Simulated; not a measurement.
# In2S4Cd, a composed functional: a self-consistent calculation at fixed positions

Program: an electronic-structure code (development build), plane waves with its own PAW datasets. The cell is a known structure type with other elements put in, at an estimated volume. It was generated, and needn't be a real material.

## Input

Lengths are in Å, energies in eV and positions fractional. Keys for the starting density, mixing and convergence are left out.

```yaml
crystal:
  lattice:
    - [0.0, 5.264574, 0.0]
    - [5.264574, 0.0, 0.0]
    - [2.632287, 2.632287, -5.092478]
  atoms:
    - { symbol: In, position: [0.75, 0.25, 0.5] }
    - { symbol: S, position: [0.3738, 0.4384, 0.7104] }
    - { symbol: S, position: [0.5616, 0.0842, 0.2896] }
    - { symbol: S, position: [0.9158, 0.8512, 0.7104] }
    - { symbol: S, position: [0.1488, 0.6262, 0.2896] }
    - { symbol: In, position: [0.5, 0.5, 0.0] }
    - { symbol: Cd, position: [0.0, 0.0, 0.0] }
kpoints:
  mp_grid: { grid: [2, 2, 2], shift: [0, 0, 0] }
magnetization:
  spin_polarized: false
scf:
  occupations: { method: gaussian, width: 0.0291 }
hamiltonian:
  pseudopotentials: { kind: paw }
  xc:
    exchange: pbe
    correlation: pbe
    exx: [{ coeff: 0.286, omega: 0.872 }, { coeff: 0.14 }]
basis:
  ecutwfc: 420
```

## Result

The hybrid ran on the mesh above. Its free energy and density were then corrected to a 4×4×4 mesh, by adding the change that a PBE run showed between the two meshes.

- Free energy: -23074.9811 eV per cell, -3296.4259 eV per atom (its zero depends on the PAW datasets)
- Valence electrons: 70
- k-points at the start of the run: 4
- Spin: not polarised

Electrons near each atom are the smooth valence density's integral over a sphere (radii in Å: In 1.40, S 1.32, Cd 1.40). The spheres may overlap, only waves up to 11 Å⁻¹ are summed, and the values aren't ionic charges.

| Atom | Electrons |
|---|---|
| In 1 | 11.81 |
| S 2 | 5.55 |
| S 3 | 5.55 |
| S 4 | 5.55 |
| S 5 | 5.55 |
| In 6 | 11.94 |
| Cd 7 | 18.95 |

Long-wave Fourier components of the smooth valence density, as the integral over the cell of the density times exp(-iG·r), in electrons:

| h k l | d, Å | Re | Im |
|---|---|---|---|
| 0 0 1 | 5.093 | 12.6 | 0.00 |
| 0 1 0 | 4.677 | 5.90 | -7.22 |
| 0 1 1 | 4.677 | 5.90 | 7.22 |
| 1 0 0 | 4.677 | 5.90 | 7.22 |
| 1 0 1 | 4.677 | 5.90 | -7.22 |
| 1 1 1 | 3.723 | 14.7 | 0.00 |
| 1 -1 0 | 3.723 | 14.7 | 0.00 |
| 1 1 0 | 3.005 | 28.7 | 10.1 |
| 1 1 2 | 3.005 | 28.7 | -10.1 |
| 1 -1 1 | 3.005 | 28.7 | 10.1 |
| 1 -1 -1 | 3.005 | 28.7 | -10.1 |
| 0 1 2 | 2.853 | 6.44 | -7.94 |
| 0 1 -1 | 2.853 | 6.44 | 7.94 |
| 1 0 2 | 2.853 | 6.44 | 7.94 |

This state isn't known to be the ground state.
